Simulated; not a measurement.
# Hg2, HSE06 with spin-orbit coupling: a self-consistent calculation at fixed positions

Program: an electronic-structure code (development build), plane waves with its own PAW datasets. The cell is a known structure type with other elements put in, then strained and with its atoms displaced. It was generated, and needn't be a real material.

## Input

Lengths are in Å, energies in eV and positions fractional. Keys for the starting density, mixing and convergence are left out.

```yaml
crystal:
  lattice:
    - [1.522916, 2.632187, 0.006464]
    - [-1.503426, 2.620935, 0.002221]
    - [0.008002, 0.009457, 5.706167]
  atoms:
    - { symbol: Hg, position: [0.460759, 0.295, 0.343521] }
    - { symbol: Hg, position: [0.608863, 0.662827, 0.796382] }
kpoints:
  mp_grid: { grid: [4, 4, 2], shift: [0, 0, 0] }
magnetization:
  noncollinear: true
  spin_orbit: true
scf:
  occupations: { method: cold, width: 0.1871 }
hamiltonian:
  pseudopotentials: { kind: paw_fr }
  xc: hse06
basis:
  ecutwfc: 420
```

## Result

The hybrid ran on the mesh above. Its free energy and density were then corrected to a 7×7×3 mesh, by adding the change that a PBE run showed between the two meshes.

- Free energy: -27663.8590 eV per cell, -13831.9295 eV per atom (its zero depends on the PAW datasets)
- Valence electrons: 40
- k-points at the start of the run: 20
- Spin: spinor wavefunctions, with every site's spin moment under 0.01 μB

Electrons near each atom are the smooth valence density's integral over a sphere (radii in Å: Hg 1.40). The spheres may overlap, only waves up to 11 Å⁻¹ are summed, and the values aren't ionic charges.

| Atom | Electrons |
|---|---|
| Hg 1 | 18.58 |
| Hg 2 | 18.58 |

Long-wave Fourier components of the smooth valence density, as its integral over the cell times exp(-iG·r), in electrons:

| h k l | d, Å | Re | Im |
|---|---|---|---|
| 0 0 1 | 5.706 | -4.61 | 2.17 |
| 0 0 2 | 2.853 | -14.6 | 17.6 |
| 1 0 0 | 2.631 | -19.3 | 4.29 |
| 1 1 0 | 2.627 | -1.08 | 0.09 |
| 0 1 0 | 2.614 | -8.77 | -1.17 |
| 1 0 1 | 2.393 | -4.89 | 3.78 |
| 1 1 1 | 2.389 | 17.1 | -9.91 |
| 1 0 -1 | 2.385 | 11.1 | 2.50 |
| 1 1 -1 | 2.383 | -18.2 | -6.70 |
| 0 1 -1 | 2.377 | 16.0 | 10.3 |
| 0 1 1 | 2.376 | -15.9 | 5.03 |
| 1 0 2 | 1.938 | 6.63 | -12.9 |
| 1 1 2 | 1.935 | -2.05 | 2.96 |
| 1 0 -2 | 1.930 | 8.37 | 6.50 |

This state isn't known to be the ground state.
